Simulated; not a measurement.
# Os4P8, a composed functional: a self-consistent calculation at fixed positions

Program: an electronic-structure code (development build), plane waves with its own PAW datasets. The cell is strained, with displaced atoms. It was generated, and needn't be a real material.

## Input

Lengths are in Å, energies in eV and positions fractional. Keys for the starting density, mixing and convergence are left out.

```yaml
crystal:
  lattice:
    - [5.134832, -0.09898, -0.083962]
    - [-0.162306, 5.647899, 2.992752]
    - [-0.095917, -0.106695, 6.2013]
  atoms:
    - { symbol: Os, position: [0.996538, 0.001799, 0.970302] }
    - { symbol: Os, position: [0.999965, 0.003123, 0.490457] }
    - { symbol: Os, position: [0.497354, 0.463748, 0.039587] }
    - { symbol: Os, position: [0.505869, 0.515122, 0.515826] }
    - { symbol: P, position: [0.157053, 0.362924, 0.322951] }
    - { symbol: P, position: [0.167526, 0.372589, 0.804589] }
    - { symbol: P, position: [0.849787, 0.642967, 0.182951] }
    - { symbol: P, position: [0.793672, 0.618142, 0.698652] }
    - { symbol: P, position: [0.65004, 0.133484, 0.174552] }
    - { symbol: P, position: [0.670512, 0.151123, 0.687276] }
    - { symbol: P, position: [0.363205, 0.858081, 0.308999] }
    - { symbol: P, position: [0.341931, 0.848004, 0.811473] }
kpoints:
  mp_grid: { grid: [4, 3, 3], shift: [0.5, 0.0, 0.5] }
magnetization:
  spin_polarized: false
scf:
  occupations: { method: fermi_dirac }
  lower_state_search: "off"
hamiltonian:
  pseudopotentials: { kind: paw }
  xc: { exchange: r2scan, correlation: pbesol }
basis:
  ecutwfc: 500
```

## Result

- Free energy: -51737.7512 eV per cell, -4311.4793 eV per atom (its zero depends on the PAW datasets)
- Energy extrapolated to zero smearing: -51737.7405 eV per cell
- Valence electrons: 104
- k-points at the start of the run: 18
- Spin: not polarised

Electrons near each atom are the smooth valence density's integral over a sphere (radii in Å: Os 1.40, P 1.39). The spheres may overlap, only waves up to 11 Å⁻¹ are summed, and the values aren't ionic charges.

| Atom | Electrons |
|---|---|
| Os 1 | 15.34 |
| Os 2 | 15.14 |
| Os 3 | 15.49 |
| Os 4 | 15.69 |
| P 5 | 5.18 |
| P 6 | 5.05 |
| P 7 | 5.09 |
| P 8 | 5.31 |
| P 9 | 5.45 |
| P 10 | 5.03 |
| P 11 | 5.21 |
| P 12 | 4.78 |

Long-wave Fourier components of the smooth valence density, as the integral over the cell of the density times exp(-iG·r), in electrons:

| h k l | d, Å | Re | Im |
|---|---|---|---|
| 0 1 0 | 5.695 | -0.47 | -2.15 |
| 0 0 1 | 5.529 | -0.31 | 0.12 |
| 0 1 1 | 5.360 | 0.34 | -0.91 |
| 1 0 0 | 5.130 | -1.21 | 1.13 |
| 1 -1 0 | 3.890 | 37.6 | -0.37 |
| 1 -1 -1 | 3.797 | -0.30 | -3.71 |
| 1 0 -1 | 3.779 | 0.65 | -2.89 |
| 1 0 1 | 3.742 | -0.26 | 2.63 |
| 1 1 0 | 3.738 | 36.7 | 0.51 |
| 1 1 1 | 3.621 | 0.79 | 6.00 |
| 0 1 -1 | 3.292 | 0.98 | -4.66 |
| 0 2 1 | 3.185 | 0.05 | 5.95 |
| 0 1 2 | 3.098 | 0.13 | 9.07 |
| 0 2 0 | 2.848 | 31.1 | 1.53 |

This state isn't known to be the ground state.
